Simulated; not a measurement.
# Si2NdCo2, a composed functional: a self-consistent calculation at fixed positions

Program: an electronic-structure code (development build), plane waves with its own PAW datasets. The cell is strained, with displaced atoms. It was generated, and needn't be a real material.

## Input

Lengths are in Å, energies in eV and positions fractional. Keys for the starting density, mixing and convergence are left out.

```yaml
crystal:
  lattice:
    - [0.020953, 3.980191, -0.041665]
    - [4.050915, 0.020953, -0.041339]
    - [2.08766, 2.052706, -4.956954]
  atoms:
    - { symbol: Si, position: [0.379696, 0.386535, 0.248352] }
    - { symbol: Si, position: [0.609161, 0.632287, 0.77055] }
    - { symbol: Nd, position: [0.980522, 0.005637, 0.996717] }
    - { symbol: Co, position: [0.725252, 0.239845, 0.533131] }
    - { symbol: Co, position: [0.240179, 0.777307, 0.491739] }
kpoints:
  mp_grid: { grid: [5, 5, 4], shift: [0.0, 0.0, 0.0] }
magnetization:
  spin_polarized: false
scf:
  occupations: { method: fermi_dirac }
  lower_state_search: "off"
hamiltonian:
  pseudopotentials: { kind: paw }
  xc: { exchange: pbe, correlation: lyp }
basis:
  ecutwfc: 420
```

## Result

- Free energy: -18852.2334 eV per cell, -3770.4467 eV per atom (its zero depends on the PAW datasets)
- Energy extrapolated to zero smearing: -18851.9681 eV per cell
- Valence electrons: 56
- k-points at the start of the run: 51
- Spin: not polarised

Electrons near each atom are the smooth valence density's integral over a sphere (radii in Å: Si 1.40, Nd 1.40, Co 1.39). The spheres may overlap, only waves up to 11 Å⁻¹ are summed, and the values aren't ionic charges.

| Atom | Electrons |
|---|---|
| Si 1 | 3.71 |
| Si 2 | 3.77 |
| Nd 3 | 11.60 |
| Co 4 | 16.82 |
| Co 5 | 16.81 |

Long-wave Fourier components of the smooth valence density, as its integral over the cell times exp(-iG·r), in electrons:

| h k l | d, Å | Re | Im |
|---|---|---|---|
| 0 0 1 | 4.914 | -19.3 | 2.53 |
| 0 1 1 | 3.772 | 6.00 | 0.16 |
| 0 1 0 | 3.718 | 9.00 | -0.31 |
| 1 0 1 | 3.716 | 3.31 | 1.19 |
| 1 0 0 | 3.662 | 4.17 | 0.78 |
| 1 1 1 | 2.853 | -16.7 | 1.06 |
| 1 -1 0 | 2.824 | -16.4 | -2.85 |
| 0 1 2 | 2.573 | 2.79 | 0.58 |
| 1 0 2 | 2.555 | 10.8 | 0.54 |
| 0 1 -1 | 2.522 | 0.18 | -0.42 |
| 1 0 -1 | 2.504 | 9.59 | 1.32 |
| 1 1 2 | 2.499 | 27.5 | -1.67 |
| 0 0 2 | 2.457 | 25.0 | -3.04 |
| 1 -1 1 | 2.449 | 26.6 | 2.70 |

This state isn't known to be the ground state.
